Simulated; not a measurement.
# Rh4Ce4Ge4, a composed functional: a self-consistent calculation at fixed positions

Program: an electronic-structure code (development build), plane waves with its own PAW datasets. The cell is a slab in vacuum. It was generated, and needn't be a real material.

## Input

Lengths are in Å, energies in eV and positions fractional. Keys for the starting density, mixing and convergence are left out.

```yaml
crystal:
  lattice:
    - [4.266774, 0.0, 0.0]
    - [0.354204, -7.198421, 0.0]
    - [0.0, 0.0, 22.76445252]
  atoms:
    - { symbol: Rh, position: [0.217528, 0.608083, 0.62661083] }
    - { symbol: Rh, position: [0.780334, 0.843001, 0.46428611] }
    - { symbol: Rh, position: [0.185514, 0.135684, 0.51890275] }
    - { symbol: Rh, position: [0.763699, 0.334376, 0.37338917] }
    - { symbol: Ce, position: [0.267072, 0.970974, 0.39302259] }
    - { symbol: Ce, position: [0.774691, 0.456443, 0.55878618] }
    - { symbol: Ce, position: [0.263392, 0.461219, 0.44322787] }
    - { symbol: Ce, position: [0.719541, 0.96345, 0.59587667] }
    - { symbol: Ge, position: [0.217822, 0.265785, 0.62464501] }
    - { symbol: Ge, position: [0.704544, 0.205557, 0.45047128] }
    - { symbol: Ge, position: [0.197991, 0.745818, 0.52394114] }
    - { symbol: Ge, position: [0.711666, 0.695335, 0.37420783] }
kpoints:
  mp_grid: { grid: [4, 3, 1], shift: [0.5, 0.5, 0.0] }
magnetization:
  spin_polarized: false
scf:
  occupations: { method: fermi_dirac, width: 0.1076 }
  lower_state_search: "off"
hamiltonian:
  pseudopotentials: { kind: paw }
  xc: { exchange: pbe, correlation: lda }
efield:
  axis: 3
  dipole_correction: true
  amplitude: 0.218
basis:
  ecutwfc: 420
```

## Result

- Free energy: -69704.1362 eV per cell, -5808.6780 eV per atom (its zero depends on the PAW datasets)
- Energy extrapolated to zero smearing: -69703.7049 eV per cell
- Valence electrons: 172
- k-points at the start of the run: 6
- Spin: not polarised

Electrons near each atom are the smooth valence density's integral over a sphere (radii in Å: Rh 1.40, Ce 1.40, Ge 1.40). The spheres may overlap, only waves up to 11 Å⁻¹ are summed, and the values aren't ionic charges.

| Atom | Electrons |
|---|---|
| Rh 1 | 16.30 |
| Rh 2 | 16.57 |
| Rh 3 | 16.39 |
| Rh 4 | 16.71 |
| Ce 5 | 9.51 |
| Ce 6 | 9.58 |
| Ce 7 | 9.68 |
| Ce 8 | 9.39 |
| Ge 9 | 13.09 |
| Ge 10 | 14.08 |
| Ge 11 | 13.38 |
| Ge 12 | 13.18 |

Long-wave Fourier components of the smooth valence density, as the integral over the cell of the density times exp(-iG·r), in electrons:

| h k l | d, Å | Re | Im |
|---|---|---|---|
| 0 0 1 | 22.765 | -144 | -4.58 |
| 0 0 2 | 11.382 | 77.1 | 7.46 |
| 0 0 3 | 7.588 | -7.92 | -8.06 |
| 0 1 0 | 7.198 | -3.59 | -3.68 |
| 0 1 1 | 6.864 | -1.35 | -0.69 |
| 0 1 -1 | 6.864 | -1.07 | 5.96 |
| 0 1 2 | 6.084 | 12.8 | 5.08 |
| 0 1 -2 | 6.084 | 11.4 | -5.15 |
| 0 0 4 | 5.691 | -30.3 | 7.07 |
| 0 1 3 | 5.222 | -23.1 | -7.73 |
| 0 1 -3 | 5.222 | -19.5 | 1.99 |
| 0 0 5 | 4.553 | 27.8 | -5.53 |
| 0 1 4 | 4.464 | 25.6 | 8.18 |
| 0 1 -4 | 4.464 | 19.0 | 1.54 |

This state isn't known to be the ground state. Spin polarisation was switched off, and a magnetic state may lie much lower.
